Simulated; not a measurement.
# Fe2Cr2O6, a composed functional: a self-consistent calculation at fixed positions

Program: an electronic-structure code (development build), plane waves with its own PAW datasets. The cell is a known structure type with other elements put in, at an estimated volume. It was generated, and needn't be a real material.

## Input

Lengths are in Å, energies in eV and positions fractional. Keys for the starting density, mixing and convergence are left out.

```yaml
crystal:
  lattice:
    - [2.51100647, 4.34918586, 0.0]
    - [-2.51100647, 4.34918586, 0.0]
    - [0.0, -2.89945758, 4.65261673]
  atoms:
    - { symbol: Fe, position: [0.36002, 0.36002, 0.08006] }
    - { symbol: Fe, position: [0.63998, 0.63998, 0.91994] }
    - { symbol: Cr, position: [0.14758, 0.14758, 0.44274] }
    - { symbol: Cr, position: [0.85242, 0.85242, 0.55726] }
    - { symbol: O, position: [0.56283, 0.95603, 0.73179] }
    - { symbol: O, position: [0.21293, 0.56283, 0.73179] }
    - { symbol: O, position: [0.95603, 0.21293, 0.73179] }
    - { symbol: O, position: [0.43717, 0.04397, 0.26821] }
    - { symbol: O, position: [0.78707, 0.43717, 0.26821] }
    - { symbol: O, position: [0.04397, 0.78707, 0.26821] }
kpoints:
  mp_grid: { grid: [4, 4, 4], shift: [0.0, 0.0, 0.0] }
magnetization:
  spin_polarized: false
scf:
  occupations: { method: fermi_dirac }
  lower_state_search: "off"
hamiltonian:
  pseudopotentials: { kind: paw }
  xc: { exchange: slater, correlation: vwn5 }
basis:
  ecutwfc: 420
```

## Result

- Free energy: -18816.1366 eV per cell, -1881.6137 eV per atom (its zero depends on the PAW datasets)
- Energy extrapolated to zero smearing: -18815.8697 eV per cell
- Valence electrons: 96
- k-points at the start of the run: 14
- Spin: not polarised

Electrons near each atom are the smooth valence density's integral over a sphere (radii in Å: Fe 1.40, Cr 1.40, O 0.95). The spheres may overlap, only waves up to 11 Å⁻¹ are summed, and the values aren't ionic charges.

| Atom | Electrons |
|---|---|
| Fe 1 | 15.57 |
| Fe 2 | 15.57 |
| Cr 3 | 14.72 |
| Cr 4 | 14.72 |
| O 5 | 5.64 |
| O 6 | 5.64 |
| O 7 | 5.64 |
| O 8 | 5.64 |
| O 9 | 5.64 |
| O 10 | 5.64 |

Long-wave Fourier components of the smooth valence density, as the integral over the cell of the density times exp(-iG·r), in electrons:

| h k l | d, Å | Re | Im |
|---|---|---|---|
| 0 0 1 | 4.653 | -1.26 | 0.00 |
| 1 0 0 | 4.152 | -0.78 | 0.00 |
| 0 1 0 | 4.152 | -0.78 | 0.00 |
| 1 1 -1 | 4.152 | -0.78 | 0.00 |
| 1 0 -1 | 3.691 | -13.8 | 0.00 |
| 1 1 0 | 3.691 | -13.8 | 0.00 |
| 0 1 -1 | 3.691 | -13.8 | 0.00 |
| 0 1 1 | 2.722 | -32.2 | 0.00 |
| 1 0 1 | 2.722 | -32.2 | 0.00 |
| 1 1 -2 | 2.722 | -32.2 | 0.00 |
| 2 1 -1 | 2.511 | 25.7 | 0.00 |
| 1 2 -1 | 2.511 | 25.7 | 0.00 |
| 1 -1 0 | 2.511 | 25.7 | 0.00 |
| 1 0 -2 | 2.349 | 3.43 | 0.00 |

This state isn't known to be the ground state. Spin polarisation was switched off, and a magnetic state may lie much lower.
